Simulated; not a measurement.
# OSiI4, r2SCAN: a self-consistent calculation at fixed positions

Program: an electronic-structure code (development build), plane waves with its own PAW datasets. The system is an isolated atom, molecule or cluster in a periodic box.

## Input

Lengths are in Å, energies in eV and positions fractional. Keys for the starting density, mixing and convergence are left out.

```yaml
crystal:
  lattice:
    - [13.321859, 0.0, 0.0]
    - [0.0, 13.457277, 0.0]
    - [0.0, 0.0, 12.851705]
  atoms:
    - { symbol: O, position: [0.584110937, 0.468795655, 0.366845819] }
    - { symbol: Si, position: [0.471742667, 0.496978164, 0.439476857] }
    - { symbol: I, position: [0.646100885, 0.350337895, 0.413813004] }
    - { symbol: I, position: [0.398979707, 0.649662105, 0.380730544] }
    - { symbol: I, position: [0.530301694, 0.503599678, 0.633154181] }
    - { symbol: I, position: [0.353899115, 0.353766813, 0.416939993] }
kpoints:
  mp_grid: { grid: [1, 1, 1], shift: [0.0, 0.0, 0.0] }
magnetization:
  spin_polarized: false
scf:
  occupations: { method: fixed }
  lower_state_search: "off"
hamiltonian:
  pseudopotentials: { kind: paw }
  xc: r2scan
basis:
  ecutwfc: 500
```

## Result

- Free energy: -31319.4105 eV per cell, -5219.9017 eV per atom (its zero depends on the PAW datasets)
- Valence electrons: 78
- k-points at the start of the run: 1
- Spin: not polarised

Electrons near each atom are the smooth valence density's integral over a sphere (radii in Å: O 0.95, Si 1.40, I 1.40). The spheres may overlap, only waves up to 11 Å⁻¹ are summed, and the values aren't ionic charges.

| Atom | Electrons |
|---|---|
| O 1 | 5.75 |
| Si 2 | 3.67 |
| I 3 | 15.24 |
| I 4 | 15.13 |
| I 5 | 15.06 |
| I 6 | 15.09 |

Long-wave Fourier components of the smooth valence density, as its integral over the cell times exp(-iG·r), in electrons:

| h k l | d, Å | Re | Im |
|---|---|---|---|
| 0 1 0 | 13.457 | -55.5 | -14.0 |
| 1 0 0 | 13.322 | -58.2 | -4.28 |
| 0 0 1 | 12.852 | -58.7 | -21.3 |
| 1 1 0 | 9.467 | 51.4 | 6.39 |
| 1 -1 0 | 9.467 | 34.9 | -5.40 |
| 0 1 1 | 9.294 | 35.7 | 22.9 |
| 0 1 -1 | 9.294 | 46.4 | 3.38 |
| 1 0 1 | 9.249 | 36.6 | 15.5 |
| 1 0 -1 | 9.249 | 49.4 | -8.26 |
| 1 1 1 | 7.622 | -31.3 | -16.8 |
| 1 1 -1 | 7.622 | -42.8 | 2.93 |
| 1 -1 1 | 7.622 | -23.5 | 6.80 |
| 1 -1 -1 | 7.622 | -27.7 | 3.69 |
| 0 2 0 | 6.729 | 10.1 | 16.2 |

This state isn't known to be the ground state.
